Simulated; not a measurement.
# I6PdCs2, CAM-B3LYP: a self-consistent calculation at fixed positions

Program: an electronic-structure code (development build), plane waves with its own PAW datasets. The cell is a known structure type with other elements put in, at an estimated volume. It was generated, and needn't be a real material.

## Input

Lengths are in Å, energies in eV and positions fractional. Keys for the starting density, mixing and convergence are left out.

```yaml
crystal:
  lattice:
    - [0.0, 5.751953, 5.751953]
    - [5.751953, 0.0, 5.751953]
    - [5.751953, 5.751953, 0.0]
  atoms:
    - { symbol: I, position: [0.7514, 0.2486, 0.2486] }
    - { symbol: I, position: [0.2486, 0.7514, 0.2486] }
    - { symbol: I, position: [0.2486, 0.7514, 0.7514] }
    - { symbol: I, position: [0.7514, 0.2486, 0.7514] }
    - { symbol: I, position: [0.2486, 0.2486, 0.7514] }
    - { symbol: I, position: [0.7514, 0.7514, 0.2486] }
    - { symbol: Pd, position: [0.0, 0.0, 0.0] }
    - { symbol: Cs, position: [0.25, 0.25, 0.25] }
    - { symbol: Cs, position: [0.75, 0.75, 0.75] }
kpoints:
  mp_grid: { grid: [2, 2, 2], shift: [0, 0, 0] }
magnetization:
  spin_polarized: false
scf:
  occupations: { method: fermi_dirac }
hamiltonian:
  pseudopotentials: { kind: paw }
  xc: cam_b3lyp
basis:
  ecutwfc: 420
```

## Result

The hybrid ran on the mesh above. Its free energy and density were then corrected to a 3×3×3 mesh, by adding the change that a BLYP run showed between the two meshes.

- Free energy: -63603.5862 eV per cell, -7067.0651 eV per atom (its zero depends on the PAW datasets)
- Valence electrons: 138
- k-points at the start of the run: 3
- Spin: not polarised

Electrons near each atom are the smooth valence density's integral over a sphere (radii in Å: I 1.40, Pd 1.40, Cs 1.40). The spheres may overlap, only waves up to 11 Å⁻¹ are summed, and the values aren't ionic charges.

| Atom | Electrons |
|---|---|
| I 1 | 15.06 |
| I 2 | 15.06 |
| I 3 | 15.06 |
| I 4 | 15.06 |
| I 5 | 15.06 |
| I 6 | 15.06 |
| Pd 7 | 16.93 |
| Cs 8 | 6.67 |
| Cs 9 | 6.67 |

Long-wave Fourier components of the smooth valence density, as its integral over the cell times exp(-iG·r), in electrons:

| h k l | d, Å | Re | Im |
|---|---|---|---|
| 0 0 1 | 6.642 | 17.1 | 0.00 |
| 0 1 0 | 6.642 | 17.1 | 0.00 |
| 1 0 0 | 6.642 | 17.1 | 0.00 |
| 1 1 1 | 6.642 | 17.1 | 0.00 |
| 0 1 1 | 5.752 | 31.8 | 0.00 |
| 1 0 1 | 5.752 | 31.8 | 0.00 |
| 1 1 0 | 5.752 | 31.8 | 0.00 |
| 0 1 -1 | 4.067 | -2.03 | 0.00 |
| 1 0 -1 | 4.067 | -2.03 | 0.00 |
| 1 1 2 | 4.067 | -2.03 | 0.00 |
| 1 2 1 | 4.067 | -2.03 | 0.00 |
| 1 -1 0 | 4.067 | -2.03 | 0.00 |
| 2 1 1 | 4.067 | -2.03 | 0.00 |
| 0 1 2 | 3.469 | 12.6 | 0.00 |

This state isn't known to be the ground state.
